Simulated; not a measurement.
# Yb2O4BrGd, r2SCAN: a self-consistent calculation at fixed positions

Program: an electronic-structure code (development build), plane waves with its own PAW datasets. The cell is a known structure type with other elements put in, at an estimated volume. It was generated, and needn't be a real material.

## Input

Lengths are in Å, energies in eV and positions fractional. Keys for the starting density, mixing and convergence are left out.

```yaml
crystal:
  lattice:
    - [3.752625, 0.0, 0.0]
    - [0.0, 3.752625, 0.0]
    - [0.0, 0.0, 8.638454]
  atoms:
    - { symbol: Yb, position: [0.5, 0.5, 0.7176] }
    - { symbol: Yb, position: [0.5, 0.5, 0.2824] }
    - { symbol: O, position: [0.5, 0.0, 0.843] }
    - { symbol: O, position: [0.0, 0.5, 0.843] }
    - { symbol: O, position: [0.5, 0.0, 0.157] }
    - { symbol: O, position: [0.0, 0.5, 0.157] }
    - { symbol: Br, position: [0.0, 0.0, 0.5] }
    - { symbol: Gd, position: [0.0, 0.0, 0.0] }
kpoints:
  mp_grid: { grid: [5, 5, 2], shift: [0.0, 0.0, 0.0] }
magnetization:
  spin_polarized: false
scf:
  occupations: { method: fermi_dirac }
  lower_state_search: standard
hamiltonian:
  pseudopotentials: { kind: paw }
  xc: r2scan
basis:
  ecutwfc: 500
```

## Result

- Free energy: -42030.7115 eV per cell, -5253.8389 eV per atom (its zero depends on the PAW datasets)
- Energy extrapolated to zero smearing: -42030.4853 eV per cell
- Valence electrons: 97
- k-points at the start of the run: 26 (the crystal's symmetry wasn't imposed)
- Spin: not polarised

Electrons near each atom are the smooth valence density's integral over a sphere (radii in Å: Yb 1.40, O 0.95, Br 1.40, Gd 1.40). The spheres may overlap, only waves up to 11 Å⁻¹ are summed, and the values aren't ionic charges.

| Atom | Electrons |
|---|---|
| Yb 1 | 22.30 |
| Yb 2 | 22.30 |
| O 3 | 5.77 |
| O 4 | 5.77 |
| O 5 | 5.77 |
| O 6 | 5.77 |
| Br 7 | 6.17 |
| Gd 8 | 15.91 |

Long-wave Fourier components of the smooth valence density, as its integral over the cell times exp(-iG·r), in electrons:

| h k l | d, Å | Re | Im |
|---|---|---|---|
| 0 0 1 | 8.639 | 14.2 | 0.00 |
| 0 0 2 | 4.319 | -26.4 | 0.00 |
| 0 1 0 | 3.753 | -20.4 | 0.00 |
| 1 0 0 | 3.753 | -20.3 | 0.00 |
| 0 1 1 | 3.442 | 15.1 | 0.00 |
| 0 1 -1 | 3.442 | 15.1 | 0.00 |
| 1 0 1 | 3.442 | 15.1 | 0.00 |
| 1 0 -1 | 3.442 | 15.1 | 0.00 |
| 0 0 3 | 2.880 | 8.35 | 0.00 |
| 0 1 2 | 2.833 | 41.7 | 0.00 |
| 0 1 -2 | 2.833 | 41.7 | 0.00 |
| 1 0 2 | 2.833 | 41.7 | 0.00 |
| 1 0 -2 | 2.833 | 41.6 | 0.00 |
| 1 1 0 | 2.654 | 25.0 | 0.00 |

This state isn't known to be the ground state.
